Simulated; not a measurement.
# O2LiCr, a composed functional: a self-consistent calculation at fixed positions

Program: an electronic-structure code (development build), plane waves with its own PAW datasets. The cell is strained, with displaced atoms. It was generated, and needn't be a real material.

## Input

Lengths are in Å, energies in eV and positions fractional. Keys for the starting density, mixing and convergence are left out.

```yaml
crystal:
  lattice:
    - [2.984248, -0.031702, -0.010141]
    - [-1.519579, 2.582227, 0.030521]
    - [0.001488, -1.662183, 4.859893]
  atoms:
    - { symbol: O, position: [0.22621, 0.423165, 0.675928] }
    - { symbol: O, position: [0.768388, 0.487444, 0.255559] }
    - { symbol: Li, position: [0.029359, 0.012077, 0.982547] }
    - { symbol: Cr, position: [0.483881, 0.95698, 0.527973], spin: 3.0 }
kpoints:
  mp_grid: { grid: [4, 5, 2], shift: [0, 0, 0] }
magnetization:
  spin_polarized: true
scf:
  occupations: { method: gaussian, width: 0.1165 }
hamiltonian:
  pseudopotentials: { kind: paw }
  xc:
    exchange: pbe
    correlation: pbe
    exx: { coeff: 0.221, omega: 0.218 }
basis:
  ecutwfc: 420
```

## Result

The hybrid ran on the mesh above. Its free energy and density were then corrected to a 7×7×4 mesh, by adding the change that a PBE run showed between the two meshes.

- Free energy: -4718.8489 eV per cell, -1179.7122 eV per atom (its zero depends on the PAW datasets)
- Valence electrons: 29
- k-points at the start of the run: 22
- Spin: collinear
- Total spin moment of the cell: about 3.0 μB

Electrons near each atom are the smooth valence density's integral over a sphere (radii in Å: O 0.95, Li 1.40, Cr 1.40). The spheres may overlap, only waves up to 11 Å⁻¹ are summed, and the values aren't ionic charges. The spin moments are the program's own, from other spheres that don't overlap.

| Atom | Electrons | Spin moment, μB |
|---|---|---|
| O 1 | 5.92 | 0.05 |
| O 2 | 5.68 | 0.01 |
| Li 3 | 3.02 | 0.00 |
| Cr 4 | 14.36 | 2.22 |

Long-wave Fourier components of the smooth valence density, as the integral over the cell of the density times exp(-iG·r), in electrons:

| h k l | d, Å | Re | Im |
|---|---|---|---|
| 0 0 1 | 4.876 | -11.7 | 1.58 |
| 1 -1 0 | 2.570 | -5.98 | 1.11 |
| 1 0 0 | 2.519 | -5.45 | -1.17 |
| 0 1 -1 | 2.518 | -5.37 | -3.79 |
| 1 -1 1 | 2.441 | 1.62 | -2.35 |
| 0 0 2 | 2.438 | 2.97 | -5.26 |
| 0 1 0 | 2.436 | 2.14 | -0.10 |
| 1 0 -1 | 2.410 | 1.78 | 3.20 |
| 1 -1 -1 | 2.137 | 14.2 | -3.18 |
| 1 0 1 | 2.099 | 14.3 | 0.74 |
| 0 1 -2 | 2.081 | 13.1 | 2.66 |
| 0 1 1 | 1.948 | -2.69 | 0.60 |
| 1 -1 2 | 1.930 | -1.69 | 3.70 |
| 1 0 -2 | 1.921 | -2.45 | -4.15 |

This state isn't known to be the ground state. The atoms' spin moments are those before the correction to the finer mesh. A hybrid can settle in a wrong state on a partly filled d or f shell, so these values are doubtful.
